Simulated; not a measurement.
# SnZn3N, r2SCAN: a self-consistent calculation at fixed positions

Program: an electronic-structure code (development build), plane waves with its own PAW datasets. The cell is a known structure type with other elements put in, then strained and with its atoms displaced. It was generated, and needn't be a real material.

## Input

Lengths are in Å, energies in eV and positions fractional. Keys for the starting density, mixing and convergence are left out.

```yaml
crystal:
  lattice:
    - [4.233969, -0.013429, -0.007847]
    - [-0.013429, 4.21816, 0.019514]
    - [-0.007847, 0.019514, 4.279898]
  atoms:
    - { symbol: Sn, position: [0.001089, 0.993248, 0.998253] }
    - { symbol: Zn, position: [0.985074, 0.492432, 0.507376] }
    - { symbol: Zn, position: [0.506363, 0.993994, 0.495666] }
    - { symbol: Zn, position: [0.496534, 0.500382, 0.988585] }
    - { symbol: "N", position: [0.494979, 0.504561, 0.49097] }
kpoints:
  mp_grid: { grid: [4, 4, 4], shift: [0.5, 0.0, 0.5] }
magnetization:
  spin_polarized: false
scf:
  occupations: { method: fermi_dirac }
  lower_state_search: "off"
hamiltonian:
  pseudopotentials: { kind: paw }
  xc: r2scan
basis:
  ecutwfc: 500
```

## Result

- Free energy: -16398.5526 eV per cell, -3279.7105 eV per atom (its zero depends on the PAW datasets)
- Energy extrapolated to zero smearing: -16398.5134 eV per cell
- Valence electrons: 55
- k-points at the start of the run: 32
- Spin: not polarised

Electrons near each atom are the smooth valence density's integral over a sphere (radii in Å: Sn 1.40, Zn 1.40, N 1.02). The spheres may overlap, only waves up to 11 Å⁻¹ are summed, and the values aren't ionic charges.

| Atom | Electrons |
|---|---|
| Sn 1 | 12.25 |
| Zn 2 | 11.27 |
| Zn 3 | 11.27 |
| Zn 4 | 11.25 |
| N 5 | 4.85 |

Long-wave Fourier components of the smooth valence density, as its integral over the cell times exp(-iG·r), in electrons:

| h k l | d, Å | Re | Im |
|---|---|---|---|
| 0 0 1 | 4.280 | -3.56 | 0.77 |
| 1 0 0 | 4.234 | -3.60 | 0.90 |
| 0 1 0 | 4.218 | -3.56 | 0.49 |
| 0 1 1 | 3.018 | 3.24 | -0.59 |
| 1 0 -1 | 3.015 | 3.25 | -1.57 |
| 1 0 1 | 3.004 | 3.19 | -0.96 |
| 1 -1 0 | 2.998 | 3.20 | 0.29 |
| 0 1 -1 | 2.990 | 3.14 | 1.30 |
| 1 1 0 | 2.979 | 3.23 | -0.70 |
| 1 -1 -1 | 2.466 | 26.2 | -0.86 |
| 1 1 1 | 2.449 | 26.1 | 1.70 |
| 1 -1 1 | 2.445 | 26.1 | -0.27 |
| 1 1 -1 | 2.440 | 25.9 | 1.11 |
| 0 0 2 | 2.140 | 28.2 | 1.10 |

This state isn't known to be the ground state.
